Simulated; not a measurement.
# BiSrLi2S4, r2SCAN with spin-orbit coupling: a self-consistent calculation at fixed positions

Program: an electronic-structure code (development build), plane waves with its own PAW datasets. The cell is a known structure type with other elements put in, at an estimated volume. It was generated, and needn't be a real material.

## Input

Lengths are in Å, energies in eV and positions fractional. Keys for the starting density, mixing and convergence are left out.

```yaml
crystal:
  lattice:
    - [-3.409267, 3.409267, 4.053849]
    - [3.409267, -3.409267, 4.053849]
    - [3.409267, 3.409267, -4.053849]
  atoms:
    - { symbol: Bi, position: [0.0, 0.0, 0.0] }
    - { symbol: Sr, position: [0.5, 0.5, 0.0] }
    - { symbol: Li, position: [0.25, 0.75, 0.5] }
    - { symbol: Li, position: [0.75, 0.25, 0.5] }
    - { symbol: S, position: [0.03526, 0.03526, 0.4132] }
    - { symbol: S, position: [0.96474, 0.37794, 0.0] }
    - { symbol: S, position: [0.62206, 0.62206, 0.5868] }
    - { symbol: S, position: [0.37794, 0.96474, 0.0] }
kpoints:
  mp_grid: { grid: [4, 4, 4], shift: [0.0, 0.0, 0.0] }
magnetization:
  noncollinear: true
  spin_orbit: true
scf:
  occupations: { method: fermi_dirac }
hamiltonian:
  pseudopotentials: { kind: paw_fr }
  xc: r2scan
basis:
  ecutwfc: 500
```

## Result

- Free energy: -19969.2081 eV per cell, -2496.1510 eV per atom (its zero depends on the PAW datasets)
- Energy extrapolated to zero smearing: -19969.1474 eV per cell
- Valence electrons: 55
- k-points at the start of the run: 64 (the crystal's symmetry wasn't imposed)
- Spin: spinor wavefunctions, with every site's spin moment under 0.01 μB

Electrons near each atom are the smooth valence density's integral over a sphere (radii in Å: Bi 1.40, Sr 1.40, Li 1.40, S 1.32). The spheres may overlap, only waves up to 11 Å⁻¹ are summed, and the values aren't ionic charges.

| Atom | Electrons |
|---|---|
| Bi 1 | 13.04 |
| Sr 2 | 7.93 |
| Li 3 | 2.68 |
| Li 4 | 2.68 |
| S 5 | 5.39 |
| S 6 | 5.39 |
| S 7 | 5.39 |
| S 8 | 5.39 |

Long-wave Fourier components of the smooth valence density, as its integral over the cell times exp(-iG·r), in electrons:

| h k l | d, Å | Re | Im |
|---|---|---|---|
| 1 0 -1 | 5.218 | 6.81 | 0.00 |
| 0 1 0 | 5.218 | 6.81 | 0.00 |
| 0 1 -1 | 5.218 | 6.81 | 0.00 |
| 1 0 0 | 5.218 | 6.81 | 0.00 |
| 0 0 1 | 4.821 | 14.8 | 0.00 |
| 1 -1 0 | 4.821 | 14.8 | 0.00 |
| 1 1 -1 | 4.054 | 3.25 | 0.00 |
| 1 -1 -1 | 3.409 | 6.85 | 0.00 |
| 1 -1 1 | 3.409 | 6.85 | 0.00 |
| 0 2 -1 | 3.103 | 16.2 | 8.85 |
| 1 1 0 | 3.103 | 16.2 | -8.85 |
| 1 1 -2 | 3.103 | 16.2 | -8.85 |
| 2 0 -1 | 3.103 | 16.2 | 8.85 |
| 2 -1 -1 | 2.854 | 2.03 | 4.39 |

This state isn't known to be the ground state.
